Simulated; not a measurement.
# F7BeRb2, PBE: a self-consistent calculation at fixed positions

Program: an electronic-structure code (development build), plane waves with its own PAW datasets. The cell is disordered. It was generated, and needn't be a real material.

## Input

Lengths are in Å, energies in eV and positions fractional. Keys for the starting density, mixing and convergence are left out.

```yaml
crystal:
  lattice:
    - [5.390834, -0.843768, 0.814011]
    - [1.194248, 4.898081, 1.308004]
    - [-0.862487, -0.305819, 4.943492]
  atoms:
    - { symbol: F, position: [0.923951, 0.895736, 0.839156] }
    - { symbol: F, position: [0.356796, 0.711829, 0.569046] }
    - { symbol: F, position: [0.114716, 0.213836, 0.467029] }
    - { symbol: F, position: [0.816715, 0.248272, 0.408529] }
    - { symbol: F, position: [0.561041, 0.416115, 0.279258] }
    - { symbol: F, position: [0.267177, 0.419617, 0.274934] }
    - { symbol: F, position: [0.173907, 0.939948, 0.682571] }
    - { symbol: Be, position: [0.009856, 0.311442, 0.026474] }
    - { symbol: Rb, position: [0.87403, 0.749078, 0.359284] }
    - { symbol: Rb, position: [0.510228, 0.225518, 0.820675] }
kpoints:
  mp_grid: { grid: [4, 4, 4], shift: [0.5, 0.0, 0.5] }
magnetization:
  spin_polarized: false
scf:
  occupations: { method: fermi_dirac }
  lower_state_search: "off"
hamiltonian:
  pseudopotentials: { kind: paw }
  xc: pbe
basis:
  ecutwfc: 420
```

## Result

- Free energy: -12267.1890 eV per cell, -1226.7189 eV per atom (its zero depends on the PAW datasets)
- Energy extrapolated to zero smearing: -12267.0820 eV per cell
- Valence electrons: 69
- k-points at the start of the run: 32
- Spin: not polarised

Electrons near each atom are the smooth valence density's integral over a sphere (radii in Å: F 0.96, Be 1.31, Rb 1.40). The spheres may overlap, only waves up to 11 Å⁻¹ are summed, and the values aren't ionic charges.

| Atom | Electrons |
|---|---|
| F 1 | 6.67 |
| F 2 | 6.62 |
| F 3 | 6.74 |
| F 4 | 6.71 |
| F 5 | 6.69 |
| F 6 | 6.70 |
| F 7 | 6.68 |
| Be 8 | 1.16 |
| Rb 9 | 7.55 |
| Rb 10 | 7.53 |

Long-wave Fourier components of the smooth valence density, as its integral over the cell times exp(-iG·r), in electrons:

| h k l | d, Å | Re | Im |
|---|---|---|---|
| 1 0 0 | 5.476 | 4.62 | -4.94 |
| 0 1 0 | 5.112 | 0.35 | -7.20 |
| 0 0 1 | 4.968 | -19.1 | -2.69 |
| 1 1 0 | 3.984 | 14.2 | 6.68 |
| 0 1 1 | 3.871 | -6.72 | 20.3 |
| 1 0 -1 | 3.738 | -9.60 | 3.93 |
| 1 0 1 | 3.623 | 1.36 | 6.92 |
| 1 -1 0 | 3.530 | 11.3 | -4.01 |
| 0 1 -1 | 3.318 | 11.0 | -16.5 |
| 1 1 1 | 3.265 | -3.83 | 16.3 |
| 1 -1 -1 | 3.066 | -5.31 | -2.63 |
| 1 1 -1 | 2.971 | -7.53 | 7.00 |
| 2 0 0 | 2.738 | -1.43 | 4.65 |
| 1 -1 1 | 2.720 | 8.82 | -9.98 |

This state isn't known to be the ground state.
